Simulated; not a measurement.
# SbMn2Na3O6, a composed functional: a self-consistent calculation at fixed positions

Program: an electronic-structure code (development build), plane waves with its own PAW datasets. The cell is a slab in vacuum. It was generated, and needn't be a real material.

## Input

Lengths are in Å, energies in eV and positions fractional. Keys for the starting density, mixing and convergence are left out.

```yaml
crystal:
  lattice:
    - [5.613004, 0.0, 0.0]
    - [0.949444, -5.778054, 0.0]
    - [0.0, 0.0, 21.10295974]
  atoms:
    - { symbol: Sb, position: [0.127412, 0.090867, 0.45649254], spin: 0.0 }
    - { symbol: Mn, position: [0.62264, 0.125832, 0.52731949], spin: 4.5 }
    - { symbol: Mn, position: [0.148341, 0.187244, 0.5972129], spin: -4.5 }
    - { symbol: Na, position: [0.410806, 0.665655, 0.56625305], spin: 0.0 }
    - { symbol: Na, position: [0.852963, 0.593779, 0.49594311], spin: 0.0 }
    - { symbol: Na, position: [0.429124, 0.559178, 0.42394792], spin: 0.0 }
    - { symbol: O, position: [0.797047, 0.218959, 0.44347704], spin: 0.0 }
    - { symbol: O, position: [0.018798, 0.94078, 0.53532621], spin: 0.0 }
    - { symbol: O, position: [0.519418, 0.823217, 0.46325842], spin: 0.0 }
    - { symbol: O, position: [0.727391, 0.4608, 0.59187338], spin: 0.0 }
    - { symbol: O, position: [0.032562, 0.816801, 0.4027871], spin: 0.0 }
    - { symbol: O, position: [0.25338, 0.326652, 0.51132806], spin: 0.0 }
kpoints:
  mp_grid: { grid: [3, 3, 1], shift: [0.5, 0.5, 0.0] }
magnetization:
  spin_polarized: true
scf:
  occupations: { method: fermi_dirac }
hamiltonian:
  pseudopotentials: { kind: paw }
  xc: { exchange: rpw86, correlation: lyp }
efield:
  axis: 3
  dipole_correction: true
basis:
  ecutwfc: 420
```

## Result

- Free energy: -22306.7646 eV per cell, -1858.8971 eV per atom (its zero depends on the PAW datasets)
- Energy extrapolated to zero smearing: -22306.6913 eV per cell
- Valence electrons: 108
- k-points at the start of the run: 5
- Spin: collinear
- Total spin moment of the cell: about -0.8 μB

Electrons near each atom are the smooth valence density's integral over a sphere (radii in Å: Sb 1.40, Mn 1.40, Na 1.40, O 0.95). The spheres may overlap, only waves up to 11 Å⁻¹ are summed, and the values aren't ionic charges. The spin moments are the program's own, from other spheres that don't overlap.

| Atom | Electrons | Spin moment, μB |
|---|---|---|
| Sb 1 | 13.49 | 0.00 |
| Mn 2 | 13.88 | 3.71 |
| Mn 3 | 13.85 | -3.86 |
| Na 4 | 8.49 | 0.00 |
| Na 5 | 8.46 | 0.00 |
| Na 6 | 8.63 | 0.00 |
| O 7 | 5.67 | 0.05 |
| O 8 | 5.65 | -0.06 |
| O 9 | 5.53 | -0.03 |
| O 10 | 5.44 | -0.10 |
| O 11 | 5.43 | -0.23 |
| O 12 | 5.67 | -0.03 |

Long-wave Fourier components of the smooth valence density, as its integral over the cell times exp(-iG·r), in electrons:

| h k l | d, Å | Re | Im |
|---|---|---|---|
| 0 0 1 | 21.103 | -99.1 | 4.39 |
| 0 0 2 | 10.552 | 75.3 | -6.61 |
| 0 0 3 | 7.034 | -44.3 | 5.62 |
| 0 1 0 | 5.778 | 9.57 | -13.3 |
| 0 1 1 | 5.573 | -1.08 | 11.2 |
| 0 1 -1 | 5.573 | -17.7 | 13.0 |
| 1 0 0 | 5.539 | 4.04 | -6.74 |
| 1 0 1 | 5.357 | -1.68 | 4.25 |
| 1 0 -1 | 5.357 | -3.91 | 5.75 |
| 0 0 4 | 5.276 | 15.1 | -1.99 |
| 0 1 2 | 5.068 | -4.02 | -7.42 |
| 0 1 -2 | 5.068 | 22.0 | -10.4 |
| 1 0 2 | 4.904 | -1.71 | 1.27 |
| 1 0 -2 | 4.904 | 1.25 | -2.17 |

This state isn't known to be the ground state.
